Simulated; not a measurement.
# Sc2Cu2Cl2, PBE +U with spin-orbit coupling: a self-consistent calculation at fixed positions

Program: an electronic-structure code (development build), plane waves with its own PAW datasets. The cell is a known structure type with other elements put in, then strained and with its atoms displaced. It was generated, and needn't be a real material.

## Input

Lengths are in Å, energies in eV and positions fractional. Keys for the starting density, mixing and convergence are left out.

```yaml
crystal:
  lattice:
    - [3.950355, -0.027894, -0.073725]
    - [-0.027894, 3.981442, -0.04379]
    - [-0.123937, -0.073614, 6.556513]
  atoms:
    - { symbol: Sc, position: [0.981295, 0.463097, 0.210485] }
    - { symbol: Sc, position: [0.472498, 0.978608, 0.832379] }
    - { symbol: Cu, position: [0.960758, 0.962542, 0.036183], spin: 1, spin_axis: [-0.0189, -0.01122, 0.99976] }
    - { symbol: Cu, position: [0.42857, 0.485645, 0.003217], spin: 1, spin_axis: [-0.0189, -0.01122, 0.99976] }
    - { symbol: Cl, position: [0.034281, 0.470696, 0.636793] }
    - { symbol: Cl, position: [0.512636, 0.093334, 0.319014] }
kpoints:
  mp_grid: { grid: [5, 5, 3], shift: [0.0, 0.0, 0.0] }
magnetization:
  noncollinear: true
  spin_orbit: true
scf:
  occupations: { method: methfessel_paxton, width: 0.1028 }
hamiltonian:
  pseudopotentials: { kind: paw_fr }
  xc: pbe
  hubbard:
    projectors: all-electron-ortho-atomic
    sites: [{ species: Cu, l: d, u_eff: 5.89 }]
basis:
  ecutwfc: 420
```

## Result

- Free energy: -19680.1890 eV per cell, -3280.0315 eV per atom (its zero depends on the PAW datasets)
- Energy extrapolated to zero smearing: -19680.1896 eV per cell
- Valence electrons: 74
- k-points at the start of the run: 75
- Spin: spinor wavefunctions, with every site's spin moment under 0.01 μB

Electrons near each atom are the smooth valence density's integral over a sphere (radii in Å: Sc 1.40, Cu 1.40, Cl 1.28). The spheres may overlap, only waves up to 11 Å⁻¹ are summed, and the values aren't ionic charges.

| Atom | Electrons |
|---|---|
| Sc 1 | 10.02 |
| Sc 2 | 9.86 |
| Cu 3 | 19.12 |
| Cu 4 | 19.12 |
| Cl 5 | 6.21 |
| Cl 6 | 6.29 |

Eigenvalues of the Hubbard occupation matrices (spin and orbital together):

- Cu 3 3d: 0.97 0.97 0.97 0.97 0.97 0.97 0.98 0.98 0.98 0.98
- Cu 4 3d: 0.97 0.97 0.97 0.97 0.98 0.98 0.98 0.98 0.98 0.98

Long-wave Fourier components of the smooth valence density, as its integral over the cell times exp(-iG·r), in electrons:

| h k l | d, Å | Re | Im |
|---|---|---|---|
| 0 0 1 | 6.552 | 36.0 | -6.23 |
| 0 1 0 | 3.980 | -1.10 | -1.97 |
| 1 0 0 | 3.948 | 1.23 | -4.10 |
| 1 0 -1 | 3.439 | -5.48 | 6.08 |
| 0 1 -1 | 3.437 | 5.37 | 0.34 |
| 0 1 1 | 3.368 | -0.89 | 6.99 |
| 1 0 1 | 3.326 | 1.61 | -11.9 |
| 0 0 2 | 3.276 | 16.6 | -5.53 |
| 1 -1 0 | 2.824 | 9.69 | 5.29 |
| 1 1 0 | 2.783 | 7.76 | 11.9 |
| 1 -1 -1 | 2.604 | 25.6 | 7.30 |
| 1 1 -1 | 2.601 | 19.5 | 13.5 |
| 1 -1 1 | 2.583 | 23.4 | 2.36 |
| 1 0 -2 | 2.569 | -2.65 | 14.3 |

This state isn't known to be the ground state.
